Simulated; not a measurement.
# CeAu3, r2SCAN: a self-consistent calculation at fixed positions

Program: an electronic-structure code (development build), plane waves with its own PAW datasets. The cell is a known structure type with other elements put in, then strained and with its atoms displaced. It was generated, and needn't be a real material.

## Input

Lengths are in Å, energies in eV and positions fractional. Keys for the starting density, mixing and convergence are left out.

```yaml
crystal:
  lattice:
    - [4.270636, -0.081908, 0.026252]
    - [-0.081908, 4.241756, 0.057436]
    - [0.026252, 0.057436, 4.313802]
  atoms:
    - { symbol: Ce, position: [0.000601, 0.009087, 0.99712] }
    - { symbol: Au, position: [0.994734, 0.506891, 0.518374] }
    - { symbol: Au, position: [0.491744, 0.97786, 0.554533] }
    - { symbol: Au, position: [0.489533, 0.521994, 0.986872] }
kpoints:
  mp_grid: { grid: [4, 4, 4], shift: [0.0, 0.5, 0.0] }
magnetization:
  spin_polarized: false
scf:
  occupations: { method: fermi_dirac }
  lower_state_search: "off"
hamiltonian:
  pseudopotentials: { kind: paw }
  xc: r2scan
basis:
  ecutwfc: 500
```

## Result

- Free energy: -46081.2539 eV per cell, -11520.3135 eV per atom (its zero depends on the PAW datasets)
- Energy extrapolated to zero smearing: -46081.1399 eV per cell
- Valence electrons: 69
- k-points at the start of the run: 32
- Spin: not polarised

Electrons near each atom are the smooth valence density's integral over a sphere (radii in Å: Ce 1.40, Au 1.40). The spheres may overlap, only waves up to 11 Å⁻¹ are summed, and the values aren't ionic charges.

| Atom | Electrons |
|---|---|
| Ce 1 | 9.43 |
| Au 2 | 17.99 |
| Au 3 | 18.03 |
| Au 4 | 18.03 |

Long-wave Fourier components of the smooth valence density, as its integral over the cell times exp(-iG·r), in electrons:

| h k l | d, Å | Re | Im |
|---|---|---|---|
| 0 0 1 | 4.312 | -6.80 | 8.10 |
| 1 0 0 | 4.268 | -7.68 | -1.29 |
| 0 1 0 | 4.238 | -7.71 | 4.30 |
| 1 -1 0 | 3.067 | -7.41 | 2.78 |
| 0 1 1 | 3.065 | -7.11 | 1.11 |
| 1 0 1 | 3.053 | -7.58 | -4.11 |
| 1 0 -1 | 3.014 | -7.98 | 2.85 |
| 0 1 -1 | 2.982 | -5.58 | -2.39 |
| 1 1 0 | 2.951 | -6.96 | -3.17 |
| 1 -1 -1 | 2.512 | 31.9 | 5.67 |
| 1 -1 1 | 2.487 | 30.7 | -1.46 |
| 1 1 1 | 2.468 | 31.5 | -2.72 |
| 1 1 -1 | 2.404 | 29.1 | 4.05 |
| 0 0 2 | 2.156 | 23.7 | -5.53 |

This state isn't known to be the ground state.
